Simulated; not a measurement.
# Eu4As4Ag4, r2SCAN: a self-consistent calculation at fixed positions

Program: an electronic-structure code (development build), plane waves with its own PAW datasets. The cell matches entry 7209306 of the Crystallography Open Database, at 1.004 times its volume per atom.

## Input

Lengths are in Å, energies in eV and positions fractional. Keys for the starting density, mixing and convergence are left out.

```yaml
crystal:
  lattice:
    - [4.52253116, 0.0, 0.0]
    - [-2.26126558, 3.91662615, 0.0]
    - [0.0, 0.0, 16.2374491]
  atoms:
    - { symbol: Eu, position: [0.0, 0.0, 0.0] }
    - { symbol: Eu, position: [0.0, 0.0, 0.5] }
    - { symbol: Eu, position: [0.0, 0.0, 0.25] }
    - { symbol: Eu, position: [0.0, 0.0, 0.75] }
    - { symbol: As, position: [0.3333, 0.6667, 0.125] }
    - { symbol: As, position: [0.3333, 0.6667, 0.625] }
    - { symbol: As, position: [0.6666, 0.3333, 0.375] }
    - { symbol: As, position: [0.6666, 0.3333, 0.875] }
    - { symbol: Ag, position: [0.3333, 0.6667, 0.375] }
    - { symbol: Ag, position: [0.3333, 0.6667, 0.875] }
    - { symbol: Ag, position: [0.6666, 0.3333, 0.125] }
    - { symbol: Ag, position: [0.6666, 0.3333, 0.625] }
kpoints:
  mp_grid: { grid: [5, 5, 2], shift: [0.0, 0.0, 0.0] }
magnetization:
  spin_polarized: true
scf:
  occupations: { method: fermi_dirac }
hamiltonian:
  pseudopotentials: { kind: paw }
  xc: r2scan
basis:
  ecutwfc: 500
```

## Result

- Free energy: -85005.9384 eV per cell, -7083.8282 eV per atom (its zero depends on the PAW datasets)
- Energy extrapolated to zero smearing: -85005.8496 eV per cell
- Valence electrons: 204
- k-points at the start of the run: 26 (the crystal's symmetry wasn't imposed)
- Spin: collinear

Electrons near each atom are the smooth valence density's integral over a sphere (radii in Å: Eu 1.40, As 1.40, Ag 1.40). The spheres may overlap, only waves up to 11 Å⁻¹ are summed, and the values aren't ionic charges. The spin moments are the program's own, from other spheres that don't overlap.

| Atom | Electrons | Spin moment, μB |
|---|---|---|
| Eu 1 | 14.78 | 6.88 |
| Eu 2 | 14.78 | 6.88 |
| Eu 3 | 14.78 | 6.88 |
| Eu 4 | 14.78 | 6.88 |
| As 5 | 14.18 | -0.06 |
| As 6 | 14.18 | -0.06 |
| As 7 | 14.18 | -0.06 |
| As 8 | 14.18 | -0.06 |
| Ag 9 | 18.20 | 0.00 |
| Ag 10 | 18.20 | 0.00 |
| Ag 11 | 18.20 | 0.00 |
| Ag 12 | 18.20 | 0.00 |

Long-wave Fourier components of the smooth valence density, as its integral over the cell times exp(-iG·r), in electrons:

| h k l | d, Å | Re | Im |
|---|---|---|---|
| 0 0 4 | 4.059 | -59.5 | 0.00 |
| 1 0 0 | 3.917 | -5.90 | -0.02 |
| 1 -1 0 | 3.917 | -5.90 | -0.02 |
| 0 1 0 | 3.917 | -5.87 | 0.00 |
| 1 0 2 | 3.528 | 9.86 | 0.00 |
| 1 0 -2 | 3.528 | -9.86 | 0.00 |
| 1 -1 2 | 3.528 | -9.86 | 0.00 |
| 1 -1 -2 | 3.528 | 9.86 | 0.00 |
| 0 1 2 | 3.528 | -9.86 | 0.00 |
| 0 1 -2 | 3.528 | 9.86 | 0.00 |
| 1 0 4 | 2.819 | 80.3 | 0.01 |
| 1 0 -4 | 2.819 | 80.3 | 0.01 |
| 1 -1 4 | 2.819 | 80.3 | 0.01 |
| 1 -1 -4 | 2.819 | 80.3 | 0.01 |

This state isn't known to be the ground state.
